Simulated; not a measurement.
# P2Mn4, r2SCAN +U: a self-consistent calculation at fixed positions

Program: an electronic-structure code (development build), plane waves with its own PAW datasets. The cell is a known structure type with other elements put in, at an estimated volume. It was generated, and needn't be a real material.

## Input

Lengths are in Å, energies in eV and positions fractional. Keys for the starting density, mixing and convergence are left out.

```yaml
crystal:
  lattice:
    - [3.380751, 0.0, 0.0]
    - [0.763234, 5.283421, 0.0]
    - [1.548514, 0.68047, 5.303967]
  symmetry: { detect: false, time_reversal: true }
  atoms:
    - { symbol: P, position: [0.607, 0.1395, 0.9628] }
    - { symbol: P, position: [0.393, 0.8605, 0.0372] }
    - { symbol: Mn, position: [0.44239, 0.22834, 0.66245], spin: 4.5 }
    - { symbol: Mn, position: [0.55761, 0.77166, 0.33755], spin: 4.5 }
    - { symbol: Mn, position: [0.18239, 0.3085, 0.19424], spin: 4.5 }
    - { symbol: Mn, position: [0.81761, 0.6915, 0.80576], spin: 4.5 }
kpoints:
  mp_grid: { grid: [6, 4, 4], shift: [0.5, 0.5, 0.0] }
magnetization:
  spin_polarized: true
  magnetic_field: -22.38
scf:
  occupations: { method: fermi_dirac }
  lower_state_search: standard
hamiltonian:
  pseudopotentials: { kind: paw }
  xc: r2scan
  hubbard:
    projectors: all-electron-ortho-atomic
    sites: [{ species: Mn, l: d, u_eff: 5.57 }]
basis:
  ecutwfc: 500
```

## Result

- Free energy: -17115.5406 eV per cell, -2852.5901 eV per atom (its zero depends on the PAW datasets)
- Energy extrapolated to zero smearing: -17115.5073 eV per cell
- Valence electrons: 70
- k-points at the start of the run: 48
- Spin: collinear
- Total spin moment of the cell: about -0.1 μB

Electrons near each atom are the smooth valence density's integral over a sphere (radii in Å: P 1.39, Mn 1.40). The spheres may overlap, only waves up to 11 Å⁻¹ are summed, and the values aren't ionic charges. The spin moments are the program's own, from other spheres that don't overlap.

| Atom | Electrons | Spin moment, μB |
|---|---|---|
| P 1 | 7.19 | 0.01 |
| P 2 | 7.19 | 0.01 |
| Mn 3 | 14.61 | -3.40 |
| Mn 4 | 14.61 | -3.40 |
| Mn 5 | 14.64 | 3.33 |
| Mn 6 | 14.64 | 3.33 |

Long-wave Fourier components of the smooth valence density, as its integral over the cell times exp(-iG·r), in electrons:

| h k l | d, Å | Re | Im |
|---|---|---|---|
| 0 0 1 | 5.304 | 2.44 | 0.00 |
| 0 1 0 | 5.240 | -1.20 | 0.00 |
| 0 1 1 | 3.990 | -0.74 | 0.00 |
| 0 1 -1 | 3.511 | -1.39 | 0.00 |
| 1 0 0 | 3.230 | -14.9 | 0.00 |
| 1 0 1 | 3.148 | -2.34 | 0.00 |
| 1 1 1 | 2.937 | -19.5 | 0.00 |
| 1 1 0 | 2.886 | -30.1 | 0.00 |
| 0 0 2 | 2.652 | -20.7 | 0.00 |
| 1 -1 0 | 2.631 | 15.0 | 0.00 |
| 0 2 0 | 2.620 | -33.0 | 0.00 |
| 1 -1 1 | 2.510 | 27.7 | 0.00 |
| 0 1 2 | 2.498 | -21.1 | 0.00 |
| 1 0 -1 | 2.485 | 19.9 | 0.00 |

This state isn't known to be the ground state.
